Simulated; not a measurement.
# GaIn, r2SCAN: a self-consistent calculation at fixed positions

Program: an electronic-structure code (development build), plane waves with its own PAW datasets. The cell is a known structure type with other elements put in, at an estimated volume. It was generated, and needn't be a real material.

## Input

Lengths are in Å, energies in eV and positions fractional. Keys for the starting density, mixing and convergence are left out.

```yaml
crystal:
  lattice:
    - [0.0, 3.010322, 3.010322]
    - [3.010322, 0.0, 3.010322]
    - [3.010322, 3.010322, 0.0]
  atoms:
    - { symbol: Ga, position: [0.0, 0.0, 0.0] }
    - { symbol: In, position: [0.25, 0.25, 0.25] }
kpoints:
  mp_grid: { grid: [5, 5, 5], shift: [0.0, 0.0, 0.0] }
magnetization:
  spin_polarized: false
scf:
  occupations: { method: fermi_dirac, width: 0.1439 }
  lower_state_search: "off"
hamiltonian:
  pseudopotentials: { kind: paw }
  xc: r2scan
basis:
  ecutwfc: 500
```

## Result

- Free energy: -9401.4178 eV per cell, -4700.7089 eV per atom (its zero depends on the PAW datasets)
- Energy extrapolated to zero smearing: -9401.3697 eV per cell
- Valence electrons: 26
- k-points at the start of the run: 10
- Spin: not polarised

Electrons near each atom are the smooth valence density's integral over a sphere (radii in Å: Ga 1.40, In 1.40). The spheres may overlap, only waves up to 11 Å⁻¹ are summed, and the values aren't ionic charges.

| Atom | Electrons |
|---|---|
| Ga 1 | 12.09 |
| In 2 | 11.61 |

Long-wave Fourier components of the smooth valence density, as its integral over the cell times exp(-iG·r), in electrons:

| h k l | d, Å | Re | Im |
|---|---|---|---|
| 0 0 1 | 3.476 | 9.76 | -8.46 |
| 0 1 0 | 3.476 | 9.76 | -8.46 |
| 1 0 0 | 3.476 | 9.76 | -8.46 |
| 1 1 1 | 3.476 | 9.76 | 8.46 |
| 0 1 1 | 3.010 | 1.51 | 0.00 |
| 1 0 1 | 3.010 | 1.51 | 0.00 |
| 1 1 0 | 3.010 | 1.51 | 0.00 |
| 0 1 -1 | 2.129 | 12.4 | 0.00 |
| 1 0 -1 | 2.129 | 12.4 | 0.00 |
| 1 1 2 | 2.129 | 12.4 | 0.00 |
| 1 -1 0 | 2.129 | 12.4 | 0.00 |
| 1 2 1 | 2.129 | 12.4 | 0.00 |
| 2 1 1 | 2.129 | 12.4 | 0.00 |
| 0 1 2 | 1.815 | 6.38 | 4.06 |

This state isn't known to be the ground state.
